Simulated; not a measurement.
# NiSbZr, a composed functional: a self-consistent calculation at fixed positions

Program: an electronic-structure code (development build), plane waves with its own PAW datasets. The cell is a known structure type with other elements put in, at an estimated volume. It was generated, and needn't be a real material.

## Input

Lengths are in Å, energies in eV and positions fractional. Keys for the starting density, mixing and convergence are left out.

```yaml
crystal:
  lattice:
    - [0.0, 2.952051, 2.952051]
    - [2.952051, 0.0, 2.952051]
    - [2.952051, 2.952051, 0.0]
  atoms:
    - { symbol: Ni, position: [0.25, 0.25, 0.25] }
    - { symbol: Sb, position: [0.0, 0.0, 0.0] }
    - { symbol: Zr, position: [0.5, 0.5, 0.5] }
kpoints:
  mp_grid: { grid: [5, 5, 5], shift: [0.0, 0.0, 0.0] }
magnetization:
  spin_polarized: false
scf:
  occupations: { method: fermi_dirac }
  lower_state_search: "off"
hamiltonian:
  pseudopotentials: { kind: paw }
  xc: { exchange: { b88: 0.54, slater: 0.46 }, correlation: lyp }
basis:
  ecutwfc: 420
```

## Result

- Free energy: -16318.7052 eV per cell, -5439.5684 eV per atom (its zero depends on the PAW datasets)
- Energy extrapolated to zero smearing: -16318.6780 eV per cell
- Valence electrons: 45
- k-points at the start of the run: 10
- Spin: not polarised

Electrons near each atom are the smooth valence density's integral over a sphere (radii in Å: Ni 1.38, Sb 1.40, Zr 1.40). The spheres may overlap, only waves up to 11 Å⁻¹ are summed, and the values aren't ionic charges.

| Atom | Electrons |
|---|---|
| Ni 1 | 18.32 |
| Sb 2 | 13.61 |
| Zr 3 | 10.41 |

Long-wave Fourier components of the smooth valence density, as the integral over the cell of the density times exp(-iG·r), in electrons:

| h k l | d, Å | Re | Im |
|---|---|---|---|
| 0 0 1 | 3.409 | 3.00 | -14.5 |
| 0 1 0 | 3.409 | 3.00 | -14.5 |
| 1 0 0 | 3.409 | 3.00 | -14.5 |
| 1 1 1 | 3.409 | 3.00 | 14.5 |
| 0 1 1 | 2.952 | 1.02 | 0.00 |
| 1 0 1 | 2.952 | 1.02 | 0.00 |
| 1 1 0 | 2.952 | 1.02 | 0.00 |
| 0 1 -1 | 2.087 | 20.4 | 0.00 |
| 1 0 -1 | 2.087 | 20.4 | 0.00 |
| 1 1 2 | 2.087 | 20.4 | 0.00 |
| 1 2 1 | 2.087 | 20.4 | 0.00 |
| 1 -1 0 | 2.087 | 20.4 | 0.00 |
| 2 1 1 | 2.087 | 20.4 | 0.00 |
| 1 1 -1 | 1.780 | 2.59 | -9.33 |

This state isn't known to be the ground state. Spin polarisation was switched off, and a magnetic state may lie much lower.
